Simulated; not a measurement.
# Pt4P8, r2SCAN: a self-consistent calculation at fixed positions

Program: an electronic-structure code (development build), plane waves with its own PAW datasets. The cell is strained, with displaced atoms. It was generated, and needn't be a real material.

## Input

Lengths are in Å, energies in eV and positions fractional. Keys for the starting density, mixing and convergence are left out.

```yaml
crystal:
  lattice:
    - [5.594248, 0.11521, -0.023822]
    - [0.11521, 5.5211, 0.036278]
    - [-0.023822, 0.036278, 5.749043]
  atoms:
    - { symbol: Pt, position: [0.990448, 0.005721, 0.015168] }
    - { symbol: Pt, position: [0.500555, 0.014019, 0.526156] }
    - { symbol: Pt, position: [0.502737, 0.525815, 0.980205] }
    - { symbol: Pt, position: [0.021504, 0.498897, 0.492182] }
    - { symbol: P, position: [0.399827, 0.40555, 0.392486] }
    - { symbol: P, position: [0.112456, 0.598051, 0.890962] }
    - { symbol: P, position: [0.879877, 0.118139, 0.598951] }
    - { symbol: P, position: [0.619287, 0.878101, 0.104495] }
    - { symbol: P, position: [0.593754, 0.589697, 0.619918] }
    - { symbol: P, position: [0.891535, 0.391811, 0.120246] }
    - { symbol: P, position: [0.092404, 0.896951, 0.388414] }
    - { symbol: P, position: [0.414454, 0.108634, 0.895515] }
kpoints:
  mp_grid: { grid: [3, 3, 3], shift: [0.0, 0.5, 0.5] }
magnetization:
  spin_polarized: false
scf:
  occupations: { method: gaussian, width: 0.0174 }
  lower_state_search: "off"
hamiltonian:
  pseudopotentials: { kind: paw }
  xc: r2scan
basis:
  ecutwfc: 500
```

## Result

- Free energy: -56226.9820 eV per cell, -4685.5818 eV per atom (its zero depends on the PAW datasets)
- Energy extrapolated to zero smearing: -56226.9820 eV per cell
- Valence electrons: 112
- k-points at the start of the run: 14
- Spin: not polarised

Electrons near each atom are the smooth valence density's integral over a sphere (radii in Å: Pt 1.40, P 1.39). The spheres may overlap, only waves up to 11 Å⁻¹ are summed, and the values aren't ionic charges.

| Atom | Electrons |
|---|---|
| Pt 1 | 17.53 |
| Pt 2 | 17.52 |
| Pt 3 | 17.77 |
| Pt 4 | 17.58 |
| P 5 | 5.35 |
| P 6 | 5.11 |
| P 7 | 5.21 |
| P 8 | 5.36 |
| P 9 | 5.39 |
| P 10 | 5.20 |
| P 11 | 5.20 |
| P 12 | 5.18 |

Long-wave Fourier components of the smooth valence density, as its integral over the cell times exp(-iG·r), in electrons:

| h k l | d, Å | Re | Im |
|---|---|---|---|
| 0 0 1 | 5.748 | 0.01 | 2.04 |
| 1 0 0 | 5.590 | -0.61 | 0.07 |
| 0 1 0 | 5.517 | -0.66 | 0.17 |
| 1 0 -1 | 4.026 | -0.41 | 9.46 |
| 1 1 0 | 4.011 | 0.75 | 1.50 |
| 0 1 1 | 4.007 | 0.66 | 3.06 |
| 1 0 1 | 3.990 | -0.14 | -3.80 |
| 0 1 -1 | 3.955 | 0.48 | 3.70 |
| 1 -1 0 | 3.848 | 0.03 | 4.49 |
| 1 1 1 | 3.295 | 37.7 | -5.38 |
| 1 1 -1 | 3.284 | 37.7 | -3.31 |
| 1 -1 -1 | 3.220 | 37.9 | 3.56 |
| 1 -1 1 | 3.175 | 37.7 | 0.68 |
| 0 0 2 | 2.874 | 43.1 | -1.78 |

This state isn't known to be the ground state.
